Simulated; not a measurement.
# Ga2Sn2Si2O10, a composed functional: a self-consistent calculation at fixed positions

Program: an electronic-structure code (development build), plane waves with its own PAW datasets. The cell is a known structure type with other elements put in, then strained and with its atoms displaced. It was generated, and needn't be a real material.

## Input

Lengths are in Å, energies in eV and positions fractional. Keys for the starting density, mixing and convergence are left out.

```yaml
crystal:
  lattice:
    - [-7.31747, 0.21852, -0.211376]
    - [-1.127418, -4.20072, 2.818211]
    - [-1.398905, 4.284441, 2.822392]
  atoms:
    - { symbol: Ga, position: [0.753041, 0.839416, 0.15772] }
    - { symbol: Ga, position: [0.24263, 0.167617, 0.82779] }
    - { symbol: Sn, position: [0.506978, 0.50251, 0.491031] }
    - { symbol: Sn, position: [0.998626, 0.50567, 0.50101] }
    - { symbol: Si, position: [0.258155, 0.807703, 0.171203] }
    - { symbol: Si, position: [0.763784, 0.203191, 0.807593] }
    - { symbol: O, position: [0.261743, 0.394191, 0.567903] }
    - { symbol: O, position: [0.747744, 0.58702, 0.426878] }
    - { symbol: O, position: [0.08763, 0.100009, 0.244403] }
    - { symbol: O, position: [0.407409, 0.751545, 0.88512] }
    - { symbol: O, position: [0.91072, 0.88299, 0.765109] }
    - { symbol: O, position: [0.600267, 0.233588, 0.111779] }
    - { symbol: O, position: [0.612941, 0.169528, 0.612079] }
    - { symbol: O, position: [0.879716, 0.399446, 0.823529] }
    - { symbol: O, position: [0.366227, 0.83439, 0.404669] }
    - { symbol: O, position: [0.124748, 0.609376, 0.182155] }
kpoints:
  mp_grid: { grid: [3, 4, 4], shift: [0.0, 0.0, 0.5] }
magnetization:
  spin_polarized: false
scf:
  occupations: { method: fermi_dirac, width: 0.1188 }
  lower_state_search: "off"
hamiltonian:
  pseudopotentials: { kind: paw }
  xc: { exchange: { b88: 0.26, rpbe: 0.74 }, correlation: lda }
basis:
  ecutwfc: 420
```

## Result

- Free energy: -26907.4715 eV per cell, -1681.7170 eV per atom (its zero depends on the PAW datasets)
- Energy extrapolated to zero smearing: -26907.3691 eV per cell
- Valence electrons: 122
- k-points at the start of the run: 24
- Spin: not polarised

Electrons near each atom are the smooth valence density's integral over a sphere (radii in Å: Ga 1.40, Sn 1.40, Si 1.40, O 0.95). The spheres may overlap, only waves up to 11 Å⁻¹ are summed, and the values aren't ionic charges.

| Atom | Electrons |
|---|---|
| Ga 1 | 11.76 |
| Ga 2 | 11.77 |
| Sn 3 | 13.35 |
| Sn 4 | 13.22 |
| Si 5 | 8.18 |
| Si 6 | 7.45 |
| O 7 | 5.85 |
| O 8 | 5.91 |
| O 9 | 5.92 |
| O 10 | 6.04 |
| O 11 | 5.94 |
| O 12 | 5.94 |
| O 13 | 5.83 |
| O 14 | 6.11 |
| O 15 | 5.91 |
| O 16 | 6.01 |

Long-wave Fourier components of the smooth valence density, as its integral over the cell times exp(-iG·r), in electrons:

| h k l | d, Å | Re | Im |
|---|---|---|---|
| 1 0 0 | 6.757 | 0.69 | 0.24 |
| 0 0 1 | 4.744 | -13.4 | 0.28 |
| 1 0 1 | 4.734 | 10.4 | 1.41 |
| 0 1 0 | 4.728 | -11.9 | 0.40 |
| 1 1 0 | 4.526 | -9.50 | -0.18 |
| 0 1 -1 | 4.237 | 8.36 | 0.72 |
| 1 -1 1 | 3.683 | 3.96 | 2.77 |
| 1 1 -1 | 3.503 | -4.77 | 3.02 |
| 1 -1 0 | 3.441 | 4.81 | -1.40 |
| 2 0 0 | 3.378 | -5.50 | -0.38 |
| 1 0 -1 | 3.370 | -2.99 | 1.06 |
| 2 0 1 | 3.360 | -33.4 | 0.44 |
| 2 1 0 | 3.216 | -33.1 | -0.36 |
| 1 1 1 | 3.086 | 2.77 | -0.60 |

This state isn't known to be the ground state.
